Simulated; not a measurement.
# Al4Au4, PBEsol: a self-consistent calculation at fixed positions

Program: an electronic-structure code (development build), plane waves with its own PAW datasets. The cell matches entry 1523318 of the Crystallography Open Database, at 1.049 times its volume per atom.

## Input

Lengths are in Å, energies in eV and positions fractional. Keys for the starting density, mixing and convergence are left out.

```yaml
crystal:
  lattice:
    - [6.50288, 0.0, 0.0]
    - [0.0, 3.382213, 0.0]
    - [-0.352061, 0.0, 6.417628]
  atoms:
    - { symbol: Al, position: [0.318, 0.25, 0.9211] }
    - { symbol: Al, position: [0.682, 0.75, 0.0789] }
    - { symbol: Au, position: [0.4737, 0.25, 0.3092] }
    - { symbol: Au, position: [0.5263, 0.75, 0.6908] }
    - { symbol: Au, position: [0.0076, 0.25, 0.1871] }
    - { symbol: Au, position: [0.9924, 0.75, 0.8129] }
    - { symbol: Al, position: [0.8215, 0.25, 0.5492] }
    - { symbol: Al, position: [0.1785, 0.75, 0.4508] }
kpoints:
  mp_grid: { grid: [3, 5, 3], shift: [0.0, 0.0, 0.5] }
magnetization:
  spin_polarized: false
scf:
  occupations: { method: fermi_dirac }
  lower_state_search: "off"
hamiltonian:
  pseudopotentials: { kind: paw }
  xc: pbesol
basis:
  ecutwfc: 420
```

## Result

- Free energy: -54129.8953 eV per cell, -6766.2369 eV per atom (its zero depends on the PAW datasets)
- Energy extrapolated to zero smearing: -54129.8563 eV per cell
- Valence electrons: 88
- k-points at the start of the run: 15
- Spin: not polarised

Electrons near each atom are the smooth valence density's integral over a sphere (radii in Å: Al 1.40, Au 1.40). The spheres may overlap, only waves up to 11 Å⁻¹ are summed, and the values aren't ionic charges.

| Atom | Electrons |
|---|---|
| Al 1 | 2.08 |
| Al 2 | 2.08 |
| Au 3 | 17.97 |
| Au 4 | 17.97 |
| Au 5 | 17.99 |
| Au 6 | 17.99 |
| Al 7 | 2.16 |
| Al 8 | 2.16 |

Long-wave Fourier components of the smooth valence density, as its integral over the cell times exp(-iG·r), in electrons:

| h k l | d, Å | Re | Im |
|---|---|---|---|
| 1 0 0 | 6.493 | 0.50 | 0.00 |
| 0 0 1 | 6.418 | 0.43 | 0.00 |
| 1 0 -1 | 4.695 | 26.1 | 0.00 |
| 1 0 1 | 4.444 | 14.6 | 0.00 |
| 2 0 0 | 3.247 | 46.9 | 0.00 |
| 0 0 2 | 3.209 | -34.1 | 0.00 |
| 1 1 0 | 3.000 | -4.90 | 0.00 |
| 1 -1 0 | 3.000 | 4.90 | 0.00 |
| 0 1 1 | 2.992 | -42.5 | 0.00 |
| 0 1 -1 | 2.992 | 42.5 | 0.00 |
| 2 0 -1 | 2.963 | -3.53 | 0.00 |
| 1 0 -2 | 2.941 | -2.16 | 0.00 |
| 2 0 1 | 2.835 | 5.18 | 0.00 |
| 1 0 2 | 2.816 | 3.05 | 0.00 |

This state isn't known to be the ground state.
